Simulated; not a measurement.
# N4Rh2B4, a composed functional: a self-consistent calculation at fixed positions

Program: an electronic-structure code (development build), plane waves with its own PAW datasets. The cell is a known structure type with other elements put in, then strained and with its atoms displaced. It was generated, and needn't be a real material.

## Input

Lengths are in Å, energies in eV and positions fractional. Keys for the starting density, mixing and convergence are left out.

```yaml
crystal:
  lattice:
    - [3.403547, 0.041366, -0.009569]
    - [0.041366, 3.418335, 0.033356]
    - [-0.01984, 0.069157, 7.175496]
  atoms:
    - { symbol: "N", position: [0.190664, 0.447348, 0.251071] }
    - { symbol: "N", position: [0.496844, 0.822575, 0.740114] }
    - { symbol: "N", position: [0.82814, 0.50675, 0.255032] }
    - { symbol: "N", position: [0.508005, 0.151139, 0.759196] }
    - { symbol: Rh, position: [0.991656, 0.990171, 0.000514] }
    - { symbol: Rh, position: [0.992288, 0.011812, 0.502855] }
    - { symbol: B, position: [0.520792, 0.253348, 0.255819] }
    - { symbol: B, position: [0.194396, 0.494609, 0.75406] }
    - { symbol: B, position: [0.494715, 0.753366, 0.256159] }
    - { symbol: B, position: [0.776101, 0.507921, 0.746323] }
kpoints:
  mp_grid: { grid: [5, 5, 3], shift: [0.0, 0.0, 0.5] }
magnetization:
  spin_polarized: false
scf:
  occupations: { method: fermi_dirac }
  lower_state_search: "off"
hamiltonian:
  pseudopotentials: { kind: paw }
  xc: { exchange: { slater: 0.33, rpbe: 0.67 }, correlation: lyp }
basis:
  ecutwfc: 420
```

## Result

- Free energy: -14815.5193 eV per cell, -1481.5519 eV per atom (its zero depends on the PAW datasets)
- Energy extrapolated to zero smearing: -14815.4282 eV per cell
- Valence electrons: 66
- k-points at the start of the run: 38
- Spin: not polarised

Electrons near each atom are the smooth valence density's integral over a sphere (radii in Å: N 1.02, Rh 1.40, B 1.15). The spheres may overlap, only waves up to 11 Å⁻¹ are summed, and the values aren't ionic charges.

| Atom | Electrons |
|---|---|
| N 1 | 6.07 |
| N 2 | 6.22 |
| N 3 | 6.07 |
| N 4 | 6.10 |
| Rh 5 | 16.17 |
| Rh 6 | 16.21 |
| B 7 | 5.11 |
| B 8 | 4.09 |
| B 9 | 4.37 |
| B 10 | 4.46 |

Long-wave Fourier components of the smooth valence density, as its integral over the cell times exp(-iG·r), in electrons:

| h k l | d, Å | Re | Im |
|---|---|---|---|
| 0 0 1 | 7.174 | -0.38 | 0.21 |
| 0 0 2 | 3.587 | 2.79 | 0.00 |
| 0 1 0 | 3.417 | 17.0 | -0.86 |
| 1 0 0 | 3.403 | 17.1 | 1.40 |
| 0 1 1 | 3.109 | -1.12 | 8.18 |
| 1 0 -1 | 3.082 | 0.29 | 5.33 |
| 1 0 1 | 3.067 | -0.16 | -5.50 |
| 0 1 -1 | 3.062 | 1.41 | -5.85 |
| 0 1 2 | 2.499 | 23.3 | -0.08 |
| 1 0 -2 | 2.476 | 22.6 | 1.18 |
| 1 0 2 | 2.462 | 22.4 | 0.38 |
| 0 1 -2 | 2.450 | 21.7 | 0.99 |
| 1 1 0 | 2.441 | 11.2 | 0.29 |
| 0 0 3 | 2.392 | 0.56 | 0.46 |

This state isn't known to be the ground state.
